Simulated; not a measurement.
# V2O8Cr, a composed functional: a self-consistent calculation at fixed positions

Program: an electronic-structure code (development build), plane waves with its own PAW datasets. The cell is a known structure type with other elements put in, at an estimated volume. It was generated, and needn't be a real material.

## Input

Lengths are in Å, energies in eV and positions fractional. Keys for the starting density, mixing and convergence are left out.

```yaml
crystal:
  lattice:
    - [0.0, 3.5607415, 0.0]
    - [9.54121287, -1.78037075, 0.0]
    - [0.0, 0.0, -4.06239304]
  atoms:
    - { symbol: V, position: [0.1866, 0.3732, 0.0246] }
    - { symbol: V, position: [0.8134, 0.6268, 0.0246] }
    - { symbol: O, position: [0.189, 0.378, 0.4823] }
    - { symbol: O, position: [0.811, 0.622, 0.4823] }
    - { symbol: O, position: [0.0961, 0.1922, 0.9064] }
    - { symbol: O, position: [0.9039, 0.8078, 0.9064] }
    - { symbol: Cr, position: [0.0, 0.0, 0.0284] }
    - { symbol: O, position: [0.7018, 0.4036, 0.8885] }
    - { symbol: O, position: [0.2982, 0.5964, 0.8885] }
    - { symbol: O, position: [0.0, 0.0, 0.4446] }
    - { symbol: O, position: [0.5, 0.0, 0.0704] }
kpoints:
  mp_grid: { grid: [5, 2, 5], shift: [0.0, 0.5, 0.0] }
magnetization:
  spin_polarized: false
scf:
  occupations: { method: fermi_dirac, width: 0.0887 }
  lower_state_search: "off"
hamiltonian:
  pseudopotentials: { kind: paw }
  xc:
    exchange: { pbe: { weight: 1.0, kappa: 0.955, mu: 0.1783 } }
    correlation: { pbe: { weight: 1.0, beta: 0.0826 } }
basis:
  ecutwfc: 420
```

## Result

- Free energy: -13667.0232 eV per cell, -1242.4567 eV per atom (its zero depends on the PAW datasets)
- Energy extrapolated to zero smearing: -13666.9766 eV per cell
- Valence electrons: 88
- k-points at the start of the run: 15
- Spin: not polarised

Electrons near each atom are the smooth valence density's integral over a sphere (radii in Å: V 1.40, O 0.95, Cr 1.40). The spheres may overlap, only waves up to 11 Å⁻¹ are summed, and the values aren't ionic charges.

| Atom | Electrons |
|---|---|
| V 1 | 13.33 |
| V 2 | 13.33 |
| O 3 | 5.48 |
| O 4 | 5.48 |
| O 5 | 5.61 |
| O 6 | 5.61 |
| Cr 7 | 15.28 |
| O 8 | 5.66 |
| O 9 | 5.66 |
| O 10 | 5.52 |
| O 11 | 5.65 |

Long-wave Fourier components of the smooth valence density, as its integral over the cell times exp(-iG·r), in electrons:

| h k l | d, Å | Re | Im |
|---|---|---|---|
| 0 1 0 | 9.541 | -6.06 | 0.00 |
| 0 2 0 | 4.771 | 17.7 | 0.00 |
| 0 0 1 | 4.062 | 35.5 | 2.21 |
| 0 1 1 | 3.738 | 1.00 | -6.12 |
| 0 1 -1 | 3.738 | 1.00 | 6.12 |
| 1 0 0 | 3.500 | 25.4 | 0.00 |
| 1 -1 0 | 3.500 | 25.4 | 0.00 |
| 0 3 0 | 3.180 | 31.0 | 0.00 |
| 1 1 0 | 3.107 | -9.45 | 0.00 |
| 1 -2 0 | 3.107 | -9.45 | 0.00 |
| 0 2 1 | 3.093 | 5.13 | -6.86 |
| 0 2 -1 | 3.093 | 5.13 | 6.86 |
| 1 0 1 | 2.652 | 7.25 | -0.38 |
| 1 0 -1 | 2.652 | 7.25 | 0.38 |

This state isn't known to be the ground state.
